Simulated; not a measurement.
# F8Zr2Au2, PBEsol: a self-consistent calculation at fixed positions

Program: an electronic-structure code (development build), plane waves with its own PAW datasets. The cell is a known structure type with other elements put in, at an estimated volume. It was generated, and needn't be a real material.

## Input

Lengths are in Å, energies in eV and positions fractional. Keys for the starting density, mixing and convergence are left out.

```yaml
crystal:
  lattice:
    - [0.0, 5.493998, 0.0]
    - [5.493998, 0.0, 0.0]
    - [2.746999, 2.746999, -5.109224]
  atoms:
    - { symbol: F, position: [0.812, 0.312, 0.73] }
    - { symbol: F, position: [0.312, 0.458, 0.73] }
    - { symbol: F, position: [0.458, 0.958, 0.73] }
    - { symbol: F, position: [0.958, 0.812, 0.73] }
    - { symbol: F, position: [0.688, 0.542, 0.27] }
    - { symbol: F, position: [0.188, 0.688, 0.27] }
    - { symbol: F, position: [0.042, 0.188, 0.27] }
    - { symbol: F, position: [0.542, 0.042, 0.27] }
    - { symbol: Zr, position: [0.25, 0.25, 0.5] }
    - { symbol: Zr, position: [0.75, 0.75, 0.5] }
    - { symbol: Au, position: [0.5, 0.0, 0.0] }
    - { symbol: Au, position: [0.0, 0.5, 0.0] }
kpoints:
  mp_grid: { grid: [4, 4, 4], shift: [0.0, 0.0, 0.5] }
magnetization:
  spin_polarized: false
scf:
  occupations: { method: fermi_dirac, width: 0.1308 }
  lower_state_search: "off"
hamiltonian:
  pseudopotentials: { kind: paw }
  xc: pbesol
basis:
  ecutwfc: 420
```

## Result

- Free energy: -40671.4350 eV per cell, -3389.2863 eV per atom (its zero depends on the PAW datasets)
- Energy extrapolated to zero smearing: -40671.2258 eV per cell
- Valence electrons: 118
- k-points at the start of the run: 11
- Spin: not polarised

Electrons near each atom are the smooth valence density's integral over a sphere (radii in Å: F 0.96, Zr 1.40, Au 1.40). The spheres may overlap, only waves up to 11 Å⁻¹ are summed, and the values aren't ionic charges.

| Atom | Electrons |
|---|---|
| F 1 | 6.76 |
| F 2 | 6.76 |
| F 3 | 6.76 |
| F 4 | 6.76 |
| F 5 | 6.76 |
| F 6 | 6.76 |
| F 7 | 6.76 |
| F 8 | 6.76 |
| Zr 9 | 9.82 |
| Zr 10 | 9.82 |
| Au 11 | 18.52 |
| Au 12 | 18.52 |

Long-wave Fourier components of the smooth valence density, as its integral over the cell times exp(-iG·r), in electrons:

| h k l | d, Å | Re | Im |
|---|---|---|---|
| 0 0 1 | 5.109 | 7.65 | 0.00 |
| 1 1 1 | 3.885 | -22.5 | 0.00 |
| 1 -1 0 | 3.885 | -22.5 | 0.00 |
| 1 1 0 | 3.092 | -35.1 | 0.00 |
| 1 -1 1 | 3.092 | -35.1 | 0.00 |
| 1 -1 -1 | 3.092 | -35.1 | 0.00 |
| 1 1 2 | 3.092 | -35.1 | 0.00 |
| 0 2 1 | 2.747 | 7.18 | 0.00 |
| 2 0 1 | 2.747 | 7.18 | 0.00 |
| 0 0 2 | 2.555 | -8.31 | 0.00 |
| 0 2 0 | 2.420 | 12.8 | 0.00 |
| 0 2 2 | 2.420 | 12.8 | 0.00 |
| 2 0 0 | 2.420 | 12.8 | 0.00 |
| 2 0 2 | 2.420 | 12.8 | 0.00 |

This state isn't known to be the ground state.
